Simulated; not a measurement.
# K4ZnP2, B3LYP: a self-consistent calculation at fixed positions

Program: an electronic-structure code (development build), plane waves with its own PAW datasets. The cell is a known structure type with other elements put in, at an estimated volume. It was generated, and needn't be a real material.

## Input

Lengths are in Å, energies in eV and positions fractional. Keys for the starting density, mixing and convergence are left out.

```yaml
crystal:
  lattice:
    - [5.63147, 0.0, 0.0]
    - [2.815343, 4.877674, 0.0]
    - [2.815608, 1.625891, 8.766304]
  atoms:
    - { symbol: K, position: [0.7912, 0.7912, 0.6264] }
    - { symbol: K, position: [0.2088, 0.2088, 0.3736] }
    - { symbol: K, position: [0.61521, 0.61521, 0.15437] }
    - { symbol: K, position: [0.38479, 0.38479, 0.84563] }
    - { symbol: Zn, position: [0.0, 0.0, 0.0] }
    - { symbol: P, position: [0.91465, 0.91465, 0.25605] }
    - { symbol: P, position: [0.08535, 0.08535, 0.74395] }
kpoints:
  mp_grid: { grid: [2, 2, 1], shift: [0, 0, 0] }
magnetization:
  spin_polarized: false
scf:
  occupations: { method: fermi_dirac }
hamiltonian:
  pseudopotentials: { kind: paw }
  xc: b3lyp
basis:
  ecutwfc: 420
```

## Result

The hybrid ran on the mesh above. Its free energy and density were then corrected to a 4×4×2 mesh, by adding the change that a BLYP run showed between the two meshes.

- Free energy: -11026.3962 eV per cell, -1575.1995 eV per atom (its zero depends on the PAW datasets)
- Valence electrons: 58
- k-points at the start of the run: 4
- Spin: not polarised

Electrons near each atom are the smooth valence density's integral over a sphere (radii in Å: K 1.40, Zn 1.40, P 1.39). The spheres may overlap, only waves up to 11 Å⁻¹ are summed, and the values aren't ionic charges.

| Atom | Electrons |
|---|---|
| K 1 | 7.83 |
| K 2 | 7.83 |
| K 3 | 7.84 |
| K 4 | 7.84 |
| Zn 5 | 11.43 |
| P 6 | 4.43 |
| P 7 | 4.43 |

Long-wave Fourier components of the smooth valence density, as its integral over the cell times exp(-iG·r), in electrons:

| h k l | d, Å | Re | Im |
|---|---|---|---|
| 0 0 1 | 8.766 | 8.81 | 0.00 |
| 0 1 0 | 4.796 | 9.89 | 0.00 |
| 1 0 0 | 4.796 | 9.89 | 0.00 |
| 1 1 1 | 4.795 | 9.89 | 0.00 |
| 0 1 1 | 4.573 | 3.47 | 0.00 |
| 1 0 1 | 4.573 | 3.47 | 0.00 |
| 1 1 0 | 4.573 | 3.47 | 0.00 |
| 0 0 2 | 4.383 | -2.09 | 0.00 |
| 0 1 -1 | 3.917 | 0.65 | 0.00 |
| 1 0 -1 | 3.917 | 0.65 | 0.00 |
| 1 1 2 | 3.917 | 0.64 | 0.00 |
| 0 1 2 | 3.576 | 26.1 | 0.00 |
| 1 0 2 | 3.576 | 26.1 | 0.00 |
| 1 1 -1 | 3.576 | 26.1 | 0.00 |

This state isn't known to be the ground state.
